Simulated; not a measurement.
# Cs2PdCl4, a composed functional: a self-consistent calculation at fixed positions

Program: an electronic-structure code (development build), plane waves with its own PAW datasets. The cell matches entry 1532216 of the Crystallography Open Database, at 1.013 times its volume per atom.

## Input

Lengths are in Å, energies in eV and positions fractional. Keys for the starting density, mixing and convergence are left out.

```yaml
crystal:
  lattice:
    - [7.44777, 0.0, 0.0]
    - [0.0, 7.44777, 0.0]
    - [0.0, 0.0, 4.699372]
  atoms:
    - { symbol: Cs, position: [0.0, 0.5, 0.5] }
    - { symbol: Cs, position: [0.5, 0.0, 0.5] }
    - { symbol: Pd, position: [0.0, 0.0, 0.0] }
    - { symbol: Cl, position: [0.221, 0.221, 0.0] }
    - { symbol: Cl, position: [0.779, 0.221, 0.0] }
    - { symbol: Cl, position: [0.779, 0.779, 0.0] }
    - { symbol: Cl, position: [0.221, 0.779, 0.0] }
kpoints:
  mp_grid: { grid: [3, 3, 4], shift: [0.0, 0.0, 0.5] }
magnetization:
  spin_polarized: false
scf:
  occupations: { method: cold, width: 0.0164 }
  lower_state_search: "off"
hamiltonian:
  pseudopotentials: { kind: paw }
  xc:
    exchange: { pbe: { weight: 1.0, kappa: 0.774, mu: 0.2355 } }
    correlation: pbe
basis:
  ecutwfc: 420
```

## Result

- Free energy: -22694.7575 eV per cell, -3242.1082 eV per atom (its zero depends on the PAW datasets)
- Energy extrapolated to zero smearing: -22694.7575 eV per cell
- Valence electrons: 64
- k-points at the start of the run: 6
- Spin: not polarised

Electrons near each atom are the smooth valence density's integral over a sphere (radii in Å: Cs 1.40, Pd 1.40, Cl 1.28). The spheres may overlap, only waves up to 11 Å⁻¹ are summed, and the values aren't ionic charges.

| Atom | Electrons |
|---|---|
| Cs 1 | 6.69 |
| Cs 2 | 6.69 |
| Pd 3 | 17.35 |
| Cl 4 | 6.23 |
| Cl 5 | 6.23 |
| Cl 6 | 6.23 |
| Cl 7 | 6.23 |

Long-wave Fourier components of the smooth valence density, as its integral over the cell times exp(-iG·r), in electrons:

| h k l | d, Å | Re | Im |
|---|---|---|---|
| 0 1 0 | 7.448 | 21.2 | 0.00 |
| 1 0 0 | 7.448 | 21.2 | 0.00 |
| 1 1 0 | 5.266 | 3.97 | 0.00 |
| 1 -1 0 | 5.266 | 3.97 | 0.00 |
| 0 0 1 | 4.699 | 25.3 | 0.00 |
| 0 1 1 | 3.974 | 17.2 | 0.00 |
| 0 1 -1 | 3.974 | 17.2 | 0.00 |
| 1 0 1 | 3.974 | 17.2 | 0.00 |
| 1 0 -1 | 3.974 | 17.2 | 0.00 |
| 0 2 0 | 3.724 | 4.97 | 0.00 |
| 2 0 0 | 3.724 | 4.97 | 0.00 |
| 1 1 1 | 3.506 | 21.2 | 0.00 |
| 1 1 -1 | 3.506 | 21.2 | 0.00 |
| 1 -1 1 | 3.506 | 21.2 | 0.00 |

This state isn't known to be the ground state.
